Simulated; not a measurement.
# As2Rb2Mn2, r2SCAN: a self-consistent calculation at fixed positions

Program: an electronic-structure code (development build), plane waves with its own PAW datasets. The cell is a known structure type with other elements put in, at an estimated volume. It was generated, and needn't be a real material.

## Input

Lengths are in Å, energies in eV and positions fractional. Keys for the starting density, mixing and convergence are left out.

```yaml
crystal:
  lattice:
    - [4.644308, 0.0, 0.0]
    - [0.0, 4.644308, 0.0]
    - [0.0, 0.0, 8.30596]
  atoms:
    - { symbol: As, position: [0.0, 0.5, 0.178] }
    - { symbol: As, position: [0.5, 0.0, 0.822] }
    - { symbol: Rb, position: [0.0, 0.5, 0.646] }
    - { symbol: Rb, position: [0.5, 0.0, 0.354] }
    - { symbol: Mn, position: [0.0, 0.0, 0.0] }
    - { symbol: Mn, position: [0.5, 0.5, 0.0] }
kpoints:
  mp_grid: { grid: [4, 4, 2], shift: [0.0, 0.0, 0.5] }
magnetization:
  spin_polarized: false
scf:
  occupations: { method: fermi_dirac }
  lower_state_search: "off"
hamiltonian:
  pseudopotentials: { kind: paw }
  xc: r2scan
basis:
  ecutwfc: 500
```

## Result

- Free energy: -24090.0270 eV per cell, -4015.0045 eV per atom (its zero depends on the PAW datasets)
- Energy extrapolated to zero smearing: -24089.8592 eV per cell
- Valence electrons: 78
- k-points at the start of the run: 6
- Spin: not polarised

Electrons near each atom are the smooth valence density's integral over a sphere (radii in Å: As 1.40, Rb 1.40, Mn 1.40). The spheres may overlap, only waves up to 11 Å⁻¹ are summed, and the values aren't ionic charges.

| Atom | Electrons |
|---|---|
| As 1 | 13.95 |
| As 2 | 13.95 |
| Rb 3 | 7.47 |
| Rb 4 | 7.47 |
| Mn 5 | 13.97 |
| Mn 6 | 13.97 |

Long-wave Fourier components of the smooth valence density, as the integral over the cell of the density times exp(-iG·r), in electrons:

| h k l | d, Å | Re | Im |
|---|---|---|---|
| 0 0 1 | 8.306 | 31.4 | 0.00 |
| 0 0 2 | 4.153 | 6.16 | 0.00 |
| 0 1 1 | 4.054 | 0.00 | 12.5 |
| 0 1 -1 | 4.054 | 0.00 | -12.5 |
| 1 0 1 | 4.054 | 0.00 | -12.5 |
| 1 0 -1 | 4.054 | 0.00 | 12.5 |
| 1 1 0 | 3.284 | -8.83 | 0.00 |
| 1 -1 0 | 3.284 | -8.83 | 0.00 |
| 0 1 2 | 3.096 | 0.00 | 24.4 |
| 0 1 -2 | 3.096 | 0.00 | -24.4 |
| 1 0 2 | 3.096 | 0.00 | -24.4 |
| 1 0 -2 | 3.096 | 0.00 | 24.4 |
| 1 1 1 | 3.054 | 17.4 | 0.00 |
| 1 1 -1 | 3.054 | 17.4 | 0.00 |

This state isn't known to be the ground state. Spin polarisation was switched off, and a magnetic state may lie much lower.
